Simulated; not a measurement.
# In2Tb4, a composed functional: a self-consistent calculation at fixed positions

Program: an electronic-structure code (development build), plane waves with its own PAW datasets. The cell is a slab in vacuum. It was generated, and needn't be a real material.

## Input

Lengths are in Å, energies in eV and positions fractional. Keys for the starting density, mixing and convergence are left out.

```yaml
crystal:
  lattice:
    - [5.2699, 0.0, 0.0]
    - [-0.043328, -6.679955, 0.0]
    - [0.0, 0.0, 20.35006697]
  atoms:
    - { symbol: In, position: [0.076294, 0.231471, 0.58231096] }
    - { symbol: In, position: [0.599574, 0.741673, 0.48506529] }
    - { symbol: Tb, position: [0.053024, 0.742538, 0.57440415] }
    - { symbol: Tb, position: [0.57871, 0.219557, 0.49223575] }
    - { symbol: Tb, position: [0.080386, 0.006302, 0.42613689] }
    - { symbol: Tb, position: [0.068911, 0.507657, 0.41768904] }
kpoints:
  mp_grid: { grid: [4, 3, 1], shift: [0.5, 0.5, 0.0] }
magnetization:
  spin_polarized: false
scf:
  occupations: { method: fermi_dirac }
  lower_state_search: "off"
hamiltonian:
  pseudopotentials: { kind: paw }
  xc: { exchange: { rpbe: 0.49, b88: 0.51 }, correlation: pbesol }
efield:
  axis: 3
  dipole_correction: true
basis:
  ecutwfc: 420
```

## Result

- Free energy: -51129.8924 eV per cell, -8521.6487 eV per atom (its zero depends on the PAW datasets)
- Energy extrapolated to zero smearing: -51128.2168 eV per cell
- Valence electrons: 102
- k-points at the start of the run: 6
- Spin: not polarised

Electrons near each atom are the smooth valence density's integral over a sphere (radii in Å: In 1.40, Tb 1.40). The spheres may overlap, only waves up to 11 Å⁻¹ are summed, and the values aren't ionic charges.

| Atom | Electrons |
|---|---|
| In 1 | 11.44 |
| In 2 | 11.56 |
| Tb 3 | 16.83 |
| Tb 4 | 16.89 |
| Tb 5 | 16.93 |
| Tb 6 | 16.88 |

Long-wave Fourier components of the smooth valence density, as its integral over the cell times exp(-iG·r), in electrons:

| h k l | d, Å | Re | Im |
|---|---|---|---|
| 0 0 1 | 20.350 | -92.4 | -4.96 |
| 0 0 2 | 10.175 | 67.1 | 8.88 |
| 0 0 3 | 6.783 | -34.5 | -11.1 |
| 0 1 0 | 6.680 | 3.22 | 0.31 |
| 0 1 1 | 6.347 | -4.83 | 0.90 |
| 0 1 -1 | 6.347 | -2.12 | -1.01 |
| 0 1 2 | 5.584 | 6.79 | -2.01 |
| 0 1 -2 | 5.584 | 1.37 | 0.43 |
| 1 0 0 | 5.270 | 29.6 | -10.4 |
| 1 0 1 | 5.101 | -24.3 | 7.31 |
| 1 0 -1 | 5.101 | -22.5 | 7.79 |
| 0 0 4 | 5.088 | 4.02 | 11.5 |
| 0 1 3 | 4.760 | -8.49 | 2.81 |
| 0 1 -3 | 4.760 | -0.74 | 1.87 |

This state isn't known to be the ground state.
